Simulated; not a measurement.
# Ag4Th2, LDA: a self-consistent calculation at fixed positions

Program: an electronic-structure code (development build), plane waves with its own PAW datasets. The cell is a known structure type with other elements put in, at an estimated volume. It was generated, and needn't be a real material.

## Input

Lengths are in Å, energies in eV and positions fractional. Keys for the starting density, mixing and convergence are left out.

```yaml
crystal:
  lattice:
    - [0.0, 4.080614, 4.080614]
    - [4.080614, 0.0, 4.080614]
    - [4.080614, 4.080614, 0.0]
  atoms:
    - { symbol: Ag, position: [0.625, 0.625, 0.625] }
    - { symbol: Ag, position: [0.125, 0.625, 0.625] }
    - { symbol: Ag, position: [0.625, 0.625, 0.125] }
    - { symbol: Ag, position: [0.625, 0.125, 0.625] }
    - { symbol: Th, position: [0.0, 0.0, 0.0] }
    - { symbol: Th, position: [0.25, 0.25, 0.25] }
kpoints:
  mp_grid: { grid: [4, 4, 4], shift: [0.0, 0.0, 0.0] }
magnetization:
  spin_polarized: false
scf:
  occupations: { method: fermi_dirac }
  lower_state_search: "off"
hamiltonian:
  pseudopotentials: { kind: paw }
  xc: lda
basis:
  ecutwfc: 420
```

## Result

- Free energy: -55577.4804 eV per cell, -9262.9134 eV per atom (its zero depends on the PAW datasets)
- Energy extrapolated to zero smearing: -55577.3950 eV per cell
- Valence electrons: 100
- k-points at the start of the run: 8
- Spin: not polarised

Electrons near each atom are the smooth valence density's integral over a sphere (radii in Å: Ag 1.40, Th 1.40). The spheres may overlap, only waves up to 11 Å⁻¹ are summed, and the values aren't ionic charges.

| Atom | Electrons |
|---|---|
| Ag 1 | 18.13 |
| Ag 2 | 18.13 |
| Ag 3 | 18.13 |
| Ag 4 | 18.13 |
| Th 5 | 8.51 |
| Th 6 | 8.51 |

Long-wave Fourier components of the smooth valence density, as the integral over the cell of the density times exp(-iG·r), in electrons:

| h k l | d, Å | Re | Im |
|---|---|---|---|
| 0 0 1 | 4.712 | -15.3 | 15.3 |
| 0 1 0 | 4.712 | -15.3 | 15.3 |
| 1 0 0 | 4.712 | -15.3 | 15.3 |
| 1 1 1 | 4.712 | -15.3 | -15.3 |
| 0 1 -1 | 2.885 | 6.85 | 0.00 |
| 1 0 -1 | 2.885 | 6.85 | 0.00 |
| 1 1 2 | 2.885 | 6.85 | 0.00 |
| 1 2 1 | 2.885 | 6.85 | 0.00 |
| 1 -1 0 | 2.885 | 6.85 | 0.00 |
| 2 1 1 | 2.885 | 6.85 | 0.00 |
| 0 1 2 | 2.461 | 17.3 | 17.3 |
| 0 2 1 | 2.461 | 17.3 | 17.3 |
| 1 0 2 | 2.461 | 17.3 | 17.3 |
| 1 1 -1 | 2.461 | 17.3 | -17.3 |

This state isn't known to be the ground state.
